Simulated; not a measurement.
# Ti2O4, a composed functional: a self-consistent calculation at fixed positions

Program: an electronic-structure code (development build), plane waves with its own PAW datasets. The cell is strained, with displaced atoms. It was generated, and needn't be a real material.

## Input

Lengths are in Å, energies in eV and positions fractional. Keys for the starting density, mixing and convergence are left out.

```yaml
crystal:
  lattice:
    - [-2.00318794, 2.09871193, 4.79828101]
    - [1.91154041, -1.85915748, 4.66663605]
    - [1.99427494, 1.85024448, -4.70306378]
  atoms:
    - { symbol: Ti, position: [0.99852177, 0.99656912, 0.99375744], spin: 1.0 }
    - { symbol: Ti, position: [0.74733085, 0.24831055, 0.49759979], spin: 1.0 }
    - { symbol: O, position: [0.18052807, 0.17068511, 0.99666791] }
    - { symbol: O, position: [0.9270587, 0.42230646, 0.49642734] }
    - { symbol: O, position: [0.56850195, 0.07210019, 0.49425451] }
    - { symbol: O, position: [0.82632985, 0.81473931, 0.99961863] }
kpoints:
  mp_grid: { grid: [3, 3, 4], shift: [0, 0, 0] }
magnetization:
  spin_polarized: true
scf:
  occupations: { method: fermi_dirac, width: 0.0549 }
hamiltonian:
  pseudopotentials: { kind: paw }
  xc:
    exchange: pbe
    correlation: pbe
    exx: { coeff: 0.482, omega: 0.117 }
basis:
  ecutwfc: 420
```

## Result

The hybrid ran on the mesh above. Its free energy and density were then corrected to a 5×5×6 mesh, by adding the change that a PBE run showed between the two meshes.

- Free energy: -7270.9668 eV per cell, -1211.8278 eV per atom (its zero depends on the PAW datasets)
- Valence electrons: 48
- k-points at the start of the run: 19
- Spin: collinear, with every site's spin moment under 0.01 μB

Electrons near each atom are the smooth valence density's integral over a sphere (radii in Å: Ti 1.40, O 0.95). The spheres may overlap, only waves up to 11 Å⁻¹ are summed, and the values aren't ionic charges.

| Atom | Electrons |
|---|---|
| Ti 1 | 12.62 |
| Ti 2 | 12.76 |
| O 3 | 5.97 |
| O 4 | 5.97 |
| O 5 | 5.97 |
| O 6 | 5.95 |

Long-wave Fourier components of the smooth valence density, as its integral over the cell times exp(-iG·r), in electrons:

| h k l | d, Å | Re | Im |
|---|---|---|---|
| 1 1 -1 | 4.728 | -0.19 | -0.25 |
| 1 0 0 | 3.707 | 12.4 | 12.5 |
| 1 0 -1 | 3.634 | 12.3 | -12.8 |
| 0 1 0 | 3.586 | 12.5 | -12.1 |
| 0 1 -1 | 3.579 | 12.3 | 12.5 |
| 1 -1 0 | 2.781 | -0.02 | -0.66 |
| 0 0 1 | 2.770 | -0.01 | 0.06 |
| 2 1 -1 | 2.524 | -1.82 | 1.95 |
| 2 1 -2 | 2.475 | -2.02 | -1.94 |
| 2 0 -1 | 2.449 | 2.19 | 0.26 |
| 1 2 -1 | 2.430 | -1.77 | -2.23 |
| 1 1 0 | 2.413 | 2.30 | 0.08 |
| 1 2 -2 | 2.405 | -1.63 | 1.33 |
| 1 1 -2 | 2.368 | 2.23 | -0.17 |

This state isn't known to be the ground state.
